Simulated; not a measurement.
# F6CdSnO, r2SCAN: a self-consistent calculation at fixed positions

Program: an electronic-structure code (development build), plane waves with its own PAW datasets. The cell is a crystal's, with a point defect. It was generated, and needn't be a real material.

## Input

Lengths are in Å, energies in eV and positions fractional. Keys for the starting density, mixing and convergence are left out.

```yaml
crystal:
  lattice:
    - [5.499528, -0.019442, -0.011582]
    - [-2.766601, 4.74203, 0.026548]
    - [0.000822, -3.133341, 4.965351]
  atoms:
    - { symbol: F, position: [0.435874, 0.23568, 0.246484] }
    - { symbol: F, position: [0.011831, 0.433368, 0.252541] }
    - { symbol: F, position: [0.80552, 0.824944, 0.246892] }
    - { symbol: F, position: [0.574379, 0.76771, 0.745188] }
    - { symbol: F, position: [0.999017, 0.575473, 0.756552] }
    - { symbol: F, position: [0.182243, 0.156461, 0.748059] }
    - { symbol: Cd, position: [0.509359, 0.015918, 0.505863] }
    - { symbol: Sn, position: [0.005498, 0.995058, 0.997187] }
    - { symbol: O, position: [0.81049, 0.593062, 0.467493] }
kpoints:
  mp_grid: { grid: [4, 5, 4], shift: [0.5, 0.0, 0.0] }
magnetization:
  spin_polarized: false
scf:
  occupations: { method: cold, width: 0.1627 }
  lower_state_search: "off"
hamiltonian:
  pseudopotentials: { kind: paw }
  xc: r2scan
basis:
  ecutwfc: 500
```

## Result

- Free energy: -19726.2947 eV per cell, -2191.8105 eV per atom (its zero depends on the PAW datasets)
- Energy extrapolated to zero smearing: -19726.2930 eV per cell
- Valence electrons: 82
- k-points at the start of the run: 40
- Spin: not polarised

Electrons near each atom are the smooth valence density's integral over a sphere (radii in Å: F 0.96, Cd 1.40, Sn 1.40, O 0.95). The spheres may overlap, only waves up to 11 Å⁻¹ are summed, and the values aren't ionic charges.

| Atom | Electrons |
|---|---|
| F 1 | 6.65 |
| F 2 | 6.64 |
| F 3 | 6.67 |
| F 4 | 6.66 |
| F 5 | 6.69 |
| F 6 | 6.69 |
| Cd 7 | 18.19 |
| Sn 8 | 12.19 |
| O 9 | 5.25 |

Long-wave Fourier components of the smooth valence density, as its integral over the cell times exp(-iG·r), in electrons:

| h k l | d, Å | Re | Im |
|---|---|---|---|
| 0 0 1 | 4.979 | -11.0 | -0.17 |
| 1 -1 0 | 4.554 | 0.73 | -6.60 |
| 1 0 0 | 4.519 | 2.03 | 5.54 |
| 0 1 -1 | 4.500 | 4.72 | -3.35 |
| 0 1 0 | 4.013 | 17.3 | 2.20 |
| 1 -1 1 | 4.005 | 18.9 | 3.90 |
| 1 0 -1 | 4.001 | 16.8 | -5.52 |
| 1 -1 -1 | 2.952 | 24.5 | 4.06 |
| 1 0 1 | 2.934 | 25.5 | -5.06 |
| 0 1 -2 | 2.919 | 21.8 | 3.21 |
| 2 -1 0 | 2.750 | 10.5 | -0.94 |
| 1 -2 1 | 2.745 | 9.27 | -0.73 |
| 1 1 -1 | 2.728 | 10.4 | -0.31 |
| 0 1 1 | 2.536 | -7.12 | 1.22 |

This state isn't known to be the ground state.
